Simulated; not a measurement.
# Zn3Pd2Ce, PBEsol +U with spin-orbit coupling: a self-consistent calculation at fixed positions

Program: an electronic-structure code (development build), plane waves with its own PAW datasets. The cell is a known structure type with other elements put in, then strained and with its atoms displaced. It was generated, and needn't be a real material.

## Input

Lengths are in Å, energies in eV and positions fractional. Keys for the starting density, mixing and convergence are left out.

```yaml
crystal:
  lattice:
    - [2.643283, 4.705481, 0.032158]
    - [-2.62081, 4.692506, 0.033072]
    - [-0.00073, 0.030063, 4.334347]
  atoms:
    - { symbol: Zn, position: [0.491573, 0.480346, 0.466548] }
    - { symbol: Zn, position: [0.520817, 0.976164, 0.518966] }
    - { symbol: Zn, position: [0.003448, 0.48828, 0.502523] }
    - { symbol: Pd, position: [0.333408, 0.32703, 0.996823] }
    - { symbol: Pd, position: [0.692401, 0.651458, 0.967525] }
    - { symbol: Ce, position: [0.998369, 0.029258, 0.014149] }
kpoints:
  mp_grid: { grid: [4, 4, 4], shift: [0.5, 0.0, 0.0] }
magnetization:
  noncollinear: true
  spin_orbit: true
scf:
  occupations: { method: fermi_dirac }
hamiltonian:
  pseudopotentials: { kind: paw_fr }
  xc: pbesol
  hubbard:
    projectors: all-electron-ortho-atomic
    sites: [{ species: Ce, l: f, u: 3.49, j: 0.7 }]
basis:
  ecutwfc: 420
```

## Result

- Free energy: -30152.6986 eV per cell, -5025.4498 eV per atom (its zero depends on the PAW datasets)
- Energy extrapolated to zero smearing: -30152.5819 eV per cell
- Valence electrons: 84
- k-points at the start of the run: 32
- Spin: spinor wavefunctions, with every site's spin moment under 0.01 μB

Electrons near each atom are the smooth valence density's integral over a sphere (radii in Å: Zn 1.40, Pd 1.40, Ce 1.40). The spheres may overlap, only waves up to 11 Å⁻¹ are summed, and the values aren't ionic charges.

| Atom | Electrons |
|---|---|
| Zn 1 | 11.38 |
| Zn 2 | 11.46 |
| Zn 3 | 11.49 |
| Pd 4 | 17.42 |
| Pd 5 | 17.40 |
| Ce 6 | 9.26 |

Eigenvalues of the Hubbard occupation matrices (spin and orbital together):

- Ce 6 4f: 0.01 0.01 0.01 0.01 0.01 0.01 0.02 0.02 0.02 0.02 0.03 0.03 0.40 0.40

Long-wave Fourier components of the smooth valence density, as its integral over the cell times exp(-iG·r), in electrons:

| h k l | d, Å | Re | Im |
|---|---|---|---|
| 1 1 0 | 4.699 | -19.0 | -0.06 |
| 1 0 0 | 4.602 | -15.1 | 1.68 |
| 0 1 0 | 4.583 | -18.1 | -2.94 |
| 0 0 1 | 4.334 | 6.47 | 1.86 |
| 1 1 1 | 3.208 | 2.86 | -6.29 |
| 1 0 1 | 3.165 | 0.65 | -0.33 |
| 1 1 -1 | 3.164 | -1.45 | 3.54 |
| 0 1 1 | 3.160 | -1.43 | -0.85 |
| 1 0 -1 | 3.145 | 5.27 | 0.66 |
| 0 1 -1 | 3.138 | 3.05 | -2.27 |
| 2 1 0 | 2.698 | 16.7 | -5.52 |
| 1 2 0 | 2.686 | 17.0 | -2.81 |
| 1 -1 0 | 2.632 | 16.2 | -0.03 |
| 2 2 0 | 2.349 | 16.2 | 2.80 |

A later search on this cell and these settings reached a state 139 meV per atom lower, so the state above isn't the ground state. An open f shell has many self-consistent states, and a run often ends in a higher one.
